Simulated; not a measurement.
# F11Hf2VNa, r2SCAN: a self-consistent calculation at fixed positions

Program: an electronic-structure code (development build), plane waves with its own PAW datasets. The cell is strained, with displaced atoms. It was generated, and needn't be a real material.

## Input

Lengths are in Å, energies in eV and positions fractional. Keys for the starting density, mixing and convergence are left out.

```yaml
crystal:
  lattice:
    - [4.604316, 3.401244, 0.009068]
    - [4.577456, -3.365062, -0.120706]
    - [3.517247, -0.119862, -6.964872]
  atoms:
    - { symbol: F, position: [0.271482, 0.260832, 0.889566] }
    - { symbol: F, position: [0.749587, 0.737831, 0.090081] }
    - { symbol: Hf, position: [0.500347, 0.506635, 0.778296] }
    - { symbol: Hf, position: [0.505605, 0.484368, 0.242881] }
    - { symbol: V, position: [0.019764, 0.990731, 0.50498] }
    - { symbol: F, position: [0.490554, 0.496273, 0.501581] }
    - { symbol: F, position: [0.230431, 0.787149, 0.697524] }
    - { symbol: F, position: [0.198646, 0.78157, 0.298328] }
    - { symbol: F, position: [0.77415, 0.20512, 0.300331] }
    - { symbol: F, position: [0.809266, 0.219072, 0.6888] }
    - { symbol: F, position: [0.335794, 0.667717, 0.007591] }
    - { symbol: F, position: [0.666975, 0.337535, 0.994833] }
    - { symbol: Na, position: [0.994645, 0.007151, 0.002883] }
    - { symbol: F, position: [0.246069, 0.263384, 0.35855] }
    - { symbol: F, position: [0.735659, 0.753514, 0.656747] }
kpoints:
  mp_grid: { grid: [4, 4, 3], shift: [0.0, 0.5, 0.0] }
magnetization:
  spin_polarized: false
scf:
  occupations: { method: fermi_dirac }
  lower_state_search: "off"
hamiltonian:
  pseudopotentials: { kind: paw }
  xc: r2scan
basis:
  ecutwfc: 500
```

## Result

- Free energy: -44800.1145 eV per cell, -2986.6743 eV per atom (its zero depends on the PAW datasets)
- Energy extrapolated to zero smearing: -44799.9130 eV per cell
- Valence electrons: 151
- k-points at the start of the run: 24
- Spin: not polarised

Electrons near each atom are the smooth valence density's integral over a sphere (radii in Å: F 0.96, Hf 1.40, V 1.40, Na 1.40). The spheres may overlap, only waves up to 11 Å⁻¹ are summed, and the values aren't ionic charges.

| Atom | Electrons |
|---|---|
| F 1 | 6.79 |
| F 2 | 6.76 |
| Hf 3 | 24.52 |
| Hf 4 | 24.50 |
| V 5 | 12.01 |
| F 6 | 6.81 |
| F 7 | 6.83 |
| F 8 | 6.76 |
| F 9 | 6.83 |
| F 10 | 6.75 |
| F 11 | 6.81 |
| F 12 | 6.83 |
| Na 13 | 8.42 |
| F 14 | 6.81 |
| F 15 | 6.79 |

Long-wave Fourier components of the smooth valence density, as its integral over the cell times exp(-iG·r), in electrons:

| h k l | d, Å | Re | Im |
|---|---|---|---|
| 0 0 1 | 6.918 | 2.75 | 0.72 |
| 1 0 0 | 5.267 | -33.5 | -0.67 |
| 0 1 0 | 5.141 | -33.6 | -0.85 |
| 0 1 1 | 4.958 | -15.2 | 1.34 |
| 1 0 1 | 4.868 | -11.9 | 2.12 |
| 1 1 1 | 4.545 | 2.42 | -0.98 |
| 1 1 0 | 4.072 | 75.7 | 0.37 |
| 1 0 -1 | 3.735 | -7.17 | 3.17 |
| 0 1 -1 | 3.609 | -3.96 | 0.20 |
| 1 1 2 | 3.574 | -25.2 | 1.51 |
| 0 0 2 | 3.459 | -20.9 | 3.65 |
| 0 1 2 | 3.423 | 57.8 | -4.99 |
| 1 -1 0 | 3.381 | 55.1 | -1.53 |
| 1 0 2 | 3.331 | 56.4 | -6.73 |

This state isn't known to be the ground state.
